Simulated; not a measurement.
# Cr2C6Ce, LDA: a self-consistent calculation at fixed positions

Program: an electronic-structure code (development build), plane waves with its own PAW datasets. The cell is a known structure type with other elements put in, at an estimated volume. It was generated, and needn't be a real material.

## Input

Lengths are in Å, energies in eV and positions fractional. Keys for the starting density, mixing and convergence are left out.

```yaml
crystal:
  lattice:
    - [0.0, 0.0, 3.187932]
    - [3.370863, -4.274213, 1.593966]
    - [3.370863, 4.274213, -1.593966]
  atoms:
    - { symbol: Cr, position: [0.152, 0.848, 0.152] }
    - { symbol: Cr, position: [0.848, 0.152, 0.848] }
    - { symbol: C, position: [0.33, 0.88, 0.54] }
    - { symbol: C, position: [0.67, 0.12, 0.46] }
    - { symbol: C, position: [0.67, 0.54, 0.88] }
    - { symbol: C, position: [0.33, 0.46, 0.12] }
    - { symbol: C, position: [0.5, 0.865, 0.865] }
    - { symbol: C, position: [0.5, 0.135, 0.135] }
    - { symbol: Ce, position: [0.0, 0.5, 0.5] }
kpoints:
  mp_grid: { grid: [6, 4, 4], shift: [0.5, 0.5, 0.5] }
magnetization:
  spin_polarized: false
scf:
  occupations: { method: fermi_dirac, width: 0.0964 }
  lower_state_search: "off"
hamiltonian:
  pseudopotentials: { kind: paw }
  xc: lda
basis:
  ecutwfc: 420
```

## Result

- Free energy: -14489.6112 eV per cell, -1609.9568 eV per atom (its zero depends on the PAW datasets)
- Energy extrapolated to zero smearing: -14489.4876 eV per cell
- Valence electrons: 64
- k-points at the start of the run: 30
- Spin: not polarised

Electrons near each atom are the smooth valence density's integral over a sphere (radii in Å: Cr 1.40, C 1.06, Ce 1.40). The spheres may overlap, only waves up to 11 Å⁻¹ are summed, and the values aren't ionic charges.

| Atom | Electrons |
|---|---|
| Cr 1 | 13.87 |
| Cr 2 | 13.87 |
| C 3 | 3.58 |
| C 4 | 3.58 |
| C 5 | 3.58 |
| C 6 | 3.58 |
| C 7 | 3.78 |
| C 8 | 3.78 |
| Ce 9 | 9.59 |

Long-wave Fourier components of the smooth valence density, as its integral over the cell times exp(-iG·r), in electrons:

| h k l | d, Å | Re | Im |
|---|---|---|---|
| 0 1 0 | 5.294 | 8.10 | 0.00 |
| 0 0 1 | 5.294 | 8.10 | 0.00 |
| 0 1 -1 | 4.274 | -0.72 | 0.00 |
| 0 1 1 | 3.371 | 16.4 | 0.00 |
| 1 0 0 | 2.987 | 6.60 | 0.00 |
| 1 1 -1 | 2.987 | 6.60 | 0.00 |
| 1 0 -1 | 2.882 | 13.6 | 0.00 |
| 1 1 0 | 2.882 | 13.6 | 0.00 |
| 0 2 0 | 2.647 | 0.96 | 0.00 |
| 0 0 2 | 2.647 | 0.96 | 0.00 |
| 0 1 -2 | 2.625 | -15.3 | 0.00 |
| 0 2 -1 | 2.625 | -15.3 | 0.00 |
| 1 1 -2 | 2.389 | -11.1 | 0.00 |
| 1 2 -1 | 2.389 | -11.1 | 0.00 |

This state isn't known to be the ground state.
